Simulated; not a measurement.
# Os4As4Rh4, a composed functional: a self-consistent calculation at fixed positions

Program: an electronic-structure code (development build), plane waves with its own PAW datasets. The cell is a known structure type with other elements put in, at an estimated volume. It was generated, and needn't be a real material.

## Input

Lengths are in Å, energies in eV and positions fractional. Keys for the starting density, mixing and convergence are left out.

```yaml
crystal:
  lattice:
    - [6.804599, 0.0, 0.0]
    - [0.0, 3.890445, 0.0]
    - [0.0, 0.0, 6.65126]
  atoms:
    - { symbol: Os, position: [0.9982, 0.25, 0.7278] }
    - { symbol: Os, position: [0.5018, 0.75, 0.2278] }
    - { symbol: Os, position: [0.4982, 0.25, 0.7722] }
    - { symbol: Os, position: [0.0018, 0.75, 0.2722] }
    - { symbol: As, position: [0.2361, 0.25, 0.0875] }
    - { symbol: As, position: [0.2639, 0.75, 0.5875] }
    - { symbol: As, position: [0.7361, 0.25, 0.4125] }
    - { symbol: As, position: [0.7639, 0.75, 0.9125] }
    - { symbol: Rh, position: [0.2788, 0.25, 0.4242] }
    - { symbol: Rh, position: [0.2212, 0.75, 0.9242] }
    - { symbol: Rh, position: [0.7788, 0.25, 0.0758] }
    - { symbol: Rh, position: [0.7212, 0.75, 0.5758] }
kpoints:
  mp_grid: { grid: [3, 5, 3], shift: [0.0, 0.5, 0.0] }
magnetization:
  spin_polarized: false
scf:
  occupations: { method: fermi_dirac, width: 0.0549 }
  lower_state_search: "off"
hamiltonian:
  pseudopotentials: { kind: paw }
  xc: { exchange: rpbe, correlation: lda }
basis:
  ecutwfc: 420
```

## Result

- Free energy: -91371.6993 eV per cell, -7614.3083 eV per atom (its zero depends on the PAW datasets)
- Energy extrapolated to zero smearing: -91371.6354 eV per cell
- Valence electrons: 192
- k-points at the start of the run: 12
- Spin: not polarised

Electrons near each atom are the smooth valence density's integral over a sphere (radii in Å: Os 1.40, As 1.40, Rh 1.40). The spheres may overlap, only waves up to 11 Å⁻¹ are summed, and the values aren't ionic charges.

| Atom | Electrons |
|---|---|
| Os 1 | 14.77 |
| Os 2 | 14.77 |
| Os 3 | 14.77 |
| Os 4 | 14.77 |
| As 5 | 14.94 |
| As 6 | 14.94 |
| As 7 | 14.94 |
| As 8 | 14.94 |
| Rh 9 | 16.99 |
| Rh 10 | 16.99 |
| Rh 11 | 16.99 |
| Rh 12 | 16.99 |

Long-wave Fourier components of the smooth valence density, as its integral over the cell times exp(-iG·r), in electrons:

| h k l | d, Å | Re | Im |
|---|---|---|---|
| 1 0 1 | 4.756 | 5.65 | 0.00 |
| 1 0 -1 | 4.756 | 5.65 | 0.00 |
| 2 0 0 | 3.402 | -45.6 | 0.00 |
| 0 1 1 | 3.358 | -3.91 | 0.00 |
| 0 1 -1 | 3.358 | 3.91 | 0.00 |
| 0 0 2 | 3.326 | 7.83 | 0.00 |
| 2 0 1 | 3.029 | 2.51 | 0.00 |
| 2 0 -1 | 3.029 | -2.51 | 0.00 |
| 1 1 1 | 3.011 | 3.56 | 0.00 |
| 1 1 -1 | 3.011 | 3.56 | 0.00 |
| 1 -1 1 | 3.011 | -3.56 | 0.00 |
| 1 -1 -1 | 3.011 | -3.56 | 0.00 |
| 1 0 2 | 2.988 | -1.01 | 0.00 |
| 1 0 -2 | 2.988 | 1.01 | 0.00 |

This state isn't known to be the ground state.
